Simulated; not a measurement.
# CoN6C6W3, r2SCAN +U: a self-consistent calculation at fixed positions

Program: an electronic-structure code (development build), plane waves with its own PAW datasets. The cell is disordered. It was generated, and needn't be a real material.

## Input

Lengths are in Å, energies in eV and positions fractional. Keys for the starting density, mixing and convergence are left out.

```yaml
crystal:
  lattice:
    - [5.510994, 0.261721, 0.245492]
    - [0.645925, 7.078102, 0.714897]
    - [-0.955816, -0.368698, 6.857215]
  atoms:
    - { symbol: Co, position: [0.804397, 0.526433, 0.734969] }
    - { symbol: "N", position: [0.956259, 0.721268, 0.249732] }
    - { symbol: "N", position: [0.289663, 0.209043, 0.077057] }
    - { symbol: "N", position: [0.541393, 0.332996, 0.913998] }
    - { symbol: "N", position: [0.372748, 0.247652, 0.391909] }
    - { symbol: "N", position: [0.695271, 0.852243, 0.015519] }
    - { symbol: "N", position: [0.480532, 0.930348, 0.56608] }
    - { symbol: C, position: [0.545921, 0.99876, 0.258736] }
    - { symbol: C, position: [0.269384, 0.43638, 0.620046] }
    - { symbol: C, position: [0.005452, 0.448272, 0.112744] }
    - { symbol: C, position: [0.92673, 0.199956, 0.922492] }
    - { symbol: C, position: [0.329157, 0.134072, 0.774258] }
    - { symbol: C, position: [0.153974, 0.959517, 0.194122] }
    - { symbol: W, position: [0.495941, 0.610489, 0.318605] }
    - { symbol: W, position: [0.242368, 0.759068, 0.851996] }
    - { symbol: W, position: [0.913883, 0.151037, 0.49402] }
kpoints:
  mp_grid: { grid: [4, 3, 3], shift: [0.5, 0.5, 0.5] }
magnetization:
  spin_polarized: false
scf:
  occupations: { method: methfessel_paxton, width: 0.185 }
  lower_state_search: "off"
hamiltonian:
  pseudopotentials: { kind: paw }
  xc: r2scan
  hubbard:
    projectors: atomic
    sites:
      - { species: Co, l: d, u_eff: 5.69 }
      - { species: W, l: d, u_eff: 1.77 }
basis:
  ecutwfc: 500
```

## Result

- Free energy: -40061.1984 eV per cell, -2503.8249 eV per atom (its zero depends on the PAW datasets)
- Energy extrapolated to zero smearing: -40061.2001 eV per cell
- Valence electrons: 113
- k-points at the start of the run: 18
- Spin: not polarised

Electrons near each atom are the smooth valence density's integral over a sphere (radii in Å: Co 1.39, N 1.02, C 1.06, W 1.40). The spheres may overlap, only waves up to 11 Å⁻¹ are summed, and the values aren't ionic charges.

| Atom | Electrons |
|---|---|
| Co 1 | 15.82 |
| N 2 | 4.22 |
| N 3 | 4.24 |
| N 4 | 4.22 |
| N 5 | 4.24 |
| N 6 | 4.18 |
| N 7 | 4.24 |
| C 8 | 3.00 |
| C 9 | 3.00 |
| C 10 | 2.94 |
| C 11 | 2.96 |
| C 12 | 2.97 |
| C 13 | 3.01 |
| W 14 | 11.55 |
| W 15 | 11.57 |
| W 16 | 11.53 |

Eigenvalues of the Hubbard occupation matrices (for one spin):

- Co 1 3d: 0.06 0.92 0.96 0.99 0.99
- W 14 5d: 0.23 0.35 0.48 0.70 0.84
- W 15 5d: 0.28 0.32 0.43 0.77 0.80
- W 16 5d: 0.26 0.37 0.42 0.69 0.82

Long-wave Fourier components of the smooth valence density, as its integral over the cell times exp(-iG·r), in electrons:

| h k l | d, Å | Re | Im |
|---|---|---|---|
| 0 1 0 | 7.063 | -8.31 | 2.14 |
| 0 0 1 | 6.893 | -1.75 | 6.62 |
| 1 0 0 | 5.439 | -2.95 | 0.80 |
| 0 1 1 | 5.056 | -0.22 | -2.58 |
| 0 1 -1 | 4.819 | -1.66 | 17.4 |
| 1 1 0 | 4.649 | 1.57 | -16.7 |
| 1 0 -1 | 4.499 | 6.95 | -13.9 |
| 1 0 1 | 4.072 | -4.83 | 1.36 |
| 1 -1 0 | 4.034 | -0.47 | -5.44 |
| 1 1 -1 | 3.957 | -14.0 | 5.95 |
| 1 1 1 | 3.759 | 6.00 | 4.74 |
| 1 -1 -1 | 3.650 | -17.6 | 4.41 |
| 0 2 0 | 3.532 | -1.23 | -12.6 |
| 0 0 2 | 3.447 | -10.3 | 9.11 |

This state isn't known to be the ground state.
